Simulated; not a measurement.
# Na2MgC2O6, PBEsol: a self-consistent calculation at fixed positions

Program: an electronic-structure code (development build), plane waves with its own PAW datasets. The cell is disordered. It was generated, and needn't be a real material.

## Input

Lengths are in Å, energies in eV and positions fractional. Keys for the starting density, mixing and convergence are left out.

```yaml
crystal:
  lattice:
    - [3.611014, 0.089005, -0.165915]
    - [-0.196589, 5.841199, 0.246743]
    - [1.241337, 0.103088, 6.010451]
  atoms:
    - { symbol: Na, position: [0.296602, 0.353723, 0.945969] }
    - { symbol: Na, position: [0.313119, 0.870812, 0.302434] }
    - { symbol: Mg, position: [0.374161, 0.348364, 0.454466] }
    - { symbol: C, position: [0.879192, 0.732278, 0.046083] }
    - { symbol: C, position: [0.335235, 0.961904, 0.73275] }
    - { symbol: O, position: [0.835455, 0.155835, 0.237646] }
    - { symbol: O, position: [0.804248, 0.847572, 0.625951] }
    - { symbol: O, position: [0.925369, 0.517133, 0.27436] }
    - { symbol: O, position: [0.762819, 0.540861, 0.649979] }
    - { symbol: O, position: [0.211706, 0.66484, 0.670166] }
    - { symbol: O, position: [0.924848, 0.142617, 0.697157] }
kpoints:
  mp_grid: { grid: [5, 3, 3], shift: [0.0, 0.5, 0.0] }
magnetization:
  spin_polarized: false
scf:
  occupations: { method: fermi_dirac }
  lower_state_search: "off"
hamiltonian:
  pseudopotentials: { kind: paw }
  xc: pbesol
basis:
  ecutwfc: 420
```

## Result

- Free energy: -8699.6156 eV per cell, -790.8741 eV per atom (its zero depends on the PAW datasets)
- Energy extrapolated to zero smearing: -8699.5249 eV per cell
- Valence electrons: 72
- k-points at the start of the run: 23
- Spin: not polarised

Electrons near each atom are the smooth valence density's integral over a sphere (radii in Å: Na 1.40, Mg 1.40, C 1.06, O 0.95). The spheres may overlap, only waves up to 11 Å⁻¹ are summed, and the values aren't ionic charges.

| Atom | Electrons |
|---|---|
| Na 1 | 8.32 |
| Na 2 | 8.40 |
| Mg 3 | 8.88 |
| C 4 | 2.99 |
| C 5 | 3.12 |
| O 6 | 5.39 |
| O 7 | 5.35 |
| O 8 | 5.41 |
| O 9 | 5.38 |
| O 10 | 5.40 |
| O 11 | 5.40 |

Long-wave Fourier components of the smooth valence density, as the integral over the cell of the density times exp(-iG·r), in electrons:

| h k l | d, Å | Re | Im |
|---|---|---|---|
| 0 0 1 | 6.053 | -12.5 | 2.27 |
| 0 1 0 | 5.841 | -5.37 | -1.38 |
| 0 1 1 | 4.321 | -2.38 | -4.66 |
| 0 1 -1 | 4.095 | 2.40 | -1.95 |
| 1 0 0 | 3.570 | 4.68 | -5.81 |
| 1 0 1 | 3.313 | 0.51 | -0.41 |
| 1 -1 0 | 3.073 | 2.82 | -0.15 |
| 0 0 2 | 3.026 | -10.0 | -3.30 |
| 1 1 0 | 3.020 | -1.07 | 4.86 |
| 0 2 0 | 2.921 | -2.65 | 8.95 |
| 1 1 1 | 2.896 | -8.57 | 0.66 |
| 1 0 -1 | 2.882 | 3.65 | -3.02 |
| 1 -1 1 | 2.868 | -1.93 | 13.3 |
| 0 1 2 | 2.748 | -0.96 | -9.92 |

This state isn't known to be the ground state.
